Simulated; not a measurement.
# Na2S4As2, PBE: a self-consistent calculation at fixed positions

Program: an electronic-structure code (development build), plane waves with its own PAW datasets. The cell is a known structure type with other elements put in, then strained and with its atoms displaced. It was generated, and needn't be a real material.

## Input

Lengths are in Å, energies in eV and positions fractional. Keys for the starting density, mixing and convergence are left out.

```yaml
crystal:
  lattice:
    - [5.521101, -0.086581, -0.093034]
    - [-0.093281, 5.663552, -0.087961]
    - [-2.626642, -2.695124, 5.639588]
  atoms:
    - { symbol: Na, position: [0.349919, 0.614366, 0.743179] }
    - { symbol: Na, position: [0.657148, 0.410623, 0.263259] }
    - { symbol: S, position: [0.29438, 0.105032, 0.73262] }
    - { symbol: S, position: [0.697104, 0.870589, 0.257265] }
    - { symbol: As, position: [0.094053, 0.931599, 0.24836] }
    - { symbol: As, position: [0.902752, 0.14045, 0.787981] }
    - { symbol: S, position: [0.120444, 0.298103, 0.201786] }
    - { symbol: S, position: [0.841825, 0.7053, 0.788748] }
kpoints:
  mp_grid: { grid: [4, 4, 3], shift: [0.5, 0.5, 0.5] }
magnetization:
  spin_polarized: false
scf:
  occupations: { method: fermi_dirac }
  lower_state_search: "off"
hamiltonian:
  pseudopotentials: { kind: paw }
  xc: pbe
basis:
  ecutwfc: 420
```

## Result

- Free energy: -16297.4179 eV per cell, -2037.1772 eV per atom (its zero depends on the PAW datasets)
- Energy extrapolated to zero smearing: -16297.4171 eV per cell
- Valence electrons: 72
- k-points at the start of the run: 24
- Spin: not polarised

Electrons near each atom are the smooth valence density's integral over a sphere (radii in Å: Na 1.40, S 1.32, As 1.40). The spheres may overlap, only waves up to 11 Å⁻¹ are summed, and the values aren't ionic charges.

| Atom | Electrons |
|---|---|
| Na 1 | 8.32 |
| Na 2 | 8.31 |
| S 3 | 5.28 |
| S 4 | 5.35 |
| As 5 | 14.04 |
| As 6 | 13.87 |
| S 7 | 5.46 |
| S 8 | 5.27 |

Long-wave Fourier components of the smooth valence density, as the integral over the cell of the density times exp(-iG·r), in electrons:

| h k l | d, Å | Re | Im |
|---|---|---|---|
| 0 0 1 | 5.551 | 4.02 | -0.28 |
| 0 1 0 | 5.046 | 11.1 | -2.83 |
| 0 1 -1 | 5.042 | -1.60 | 0.28 |
| 1 0 -1 | 4.945 | 3.97 | 2.83 |
| 1 0 0 | 4.940 | 14.7 | 1.06 |
| 1 -1 0 | 4.017 | 13.8 | 1.96 |
| 1 1 -1 | 3.891 | 3.03 | -0.64 |
| 1 -1 -1 | 3.257 | 23.5 | 8.12 |
| 1 -1 1 | 3.252 | -21.5 | -1.96 |
| 1 1 -2 | 3.187 | -22.3 | 1.07 |
| 1 1 0 | 3.186 | 22.7 | -6.81 |
| 0 1 1 | 3.099 | 3.94 | -3.85 |
| 0 1 -2 | 3.096 | -8.15 | -0.72 |
| 1 0 -2 | 3.075 | -2.43 | -3.05 |

This state isn't known to be the ground state.
